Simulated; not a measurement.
# Na6O6Hg3, a composed functional: a self-consistent calculation at fixed positions

Program: an electronic-structure code (development build), plane waves with its own PAW datasets. The cell is a slab in vacuum. It was generated, and needn't be a real material.

## Input

Lengths are in Å, energies in eV and positions fractional. Keys for the starting density, mixing and convergence are left out.

```yaml
crystal:
  lattice:
    - [3.305553, 0.0, 0.0]
    - [-1.514589, -6.760967, 0.0]
    - [0.0, 0.0, 25.56083683]
  atoms:
    - { symbol: Na, position: [0.697297, 0.470998, 0.41787186] }
    - { symbol: Na, position: [0.842737, 0.56384, 0.53507133] }
    - { symbol: Na, position: [0.892769, 0.6993, 0.66746003] }
    - { symbol: Na, position: [0.409423, 0.698829, 0.33253997] }
    - { symbol: Na, position: [0.415711, 0.794124, 0.46407367] }
    - { symbol: Na, position: [0.477074, 0.923508, 0.57788075] }
    - { symbol: O, position: [0.910941, 0.79036, 0.39123885] }
    - { symbol: O, position: [0.948627, 0.902935, 0.51462912] }
    - { symbol: O, position: [0.032051, 0.054761, 0.65075824] }
    - { symbol: O, position: [0.170947, 0.313035, 0.34757694] }
    - { symbol: O, position: [0.25273, 0.479205, 0.47233505] }
    - { symbol: O, position: [0.403187, 0.610523, 0.59769551] }
    - { symbol: Hg, position: [0.99618, 0.01822, 0.37360844] }
    - { symbol: Hg, position: [0.051898, 0.165674, 0.49984398] }
    - { symbol: Hg, position: [0.182502, 0.298262, 0.61950555] }
kpoints:
  mp_grid: { grid: [6, 3, 1], shift: [0.0, 0.0, 0.0] }
magnetization:
  spin_polarized: false
scf:
  occupations: { method: fermi_dirac, width: 0.0659 }
  lower_state_search: "off"
hamiltonian:
  pseudopotentials: { kind: paw }
  xc: { exchange: { rpbe: 0.64, b88: 0.36 }, correlation: pbe }
efield:
  axis: 3
  dipole_correction: true
basis:
  ecutwfc: 420
```

## Result

- Free energy: -53854.0061 eV per cell, -3590.2671 eV per atom (its zero depends on the PAW datasets)
- Energy extrapolated to zero smearing: -53853.9907 eV per cell
- Valence electrons: 150
- k-points at the start of the run: 10
- Spin: not polarised

Electrons near each atom are the smooth valence density's integral over a sphere (radii in Å: Na 1.40, O 0.95, Hg 1.40). The spheres may overlap, only waves up to 11 Å⁻¹ are summed, and the values aren't ionic charges.

| Atom | Electrons |
|---|---|
| Na 1 | 8.62 |
| Na 2 | 8.54 |
| Na 3 | 8.23 |
| Na 4 | 8.34 |
| Na 5 | 8.63 |
| Na 6 | 8.50 |
| O 7 | 6.12 |
| O 8 | 5.79 |
| O 9 | 5.65 |
| O 10 | 5.48 |
| O 11 | 5.60 |
| O 12 | 5.56 |
| Hg 13 | 19.74 |
| Hg 14 | 18.98 |
| Hg 15 | 18.95 |

Long-wave Fourier components of the smooth valence density, as its integral over the cell times exp(-iG·r), in electrons:

| h k l | d, Å | Re | Im |
|---|---|---|---|
| 0 0 1 | 25.561 | -119 | -1.76 |
| 0 0 2 | 12.780 | 47.5 | 1.53 |
| 0 0 3 | 8.520 | 14.2 | 0.79 |
| 0 1 0 | 6.761 | 9.34 | -1.41 |
| 0 1 1 | 6.536 | -0.82 | -3.59 |
| 0 1 -1 | 6.536 | -14.1 | 9.56 |
| 0 0 4 | 6.390 | -31.4 | -3.25 |
| 0 1 2 | 5.976 | -7.29 | 4.28 |
| 0 1 -2 | 5.976 | 12.8 | -14.3 |
| 0 1 3 | 5.296 | 10.2 | -2.70 |
| 0 1 -3 | 5.296 | -6.14 | 8.96 |
| 0 0 5 | 5.112 | 7.75 | 3.49 |
| 0 1 4 | 4.644 | -4.88 | -1.11 |
| 0 1 -4 | 4.644 | -1.75 | 4.92 |

This state isn't known to be the ground state.
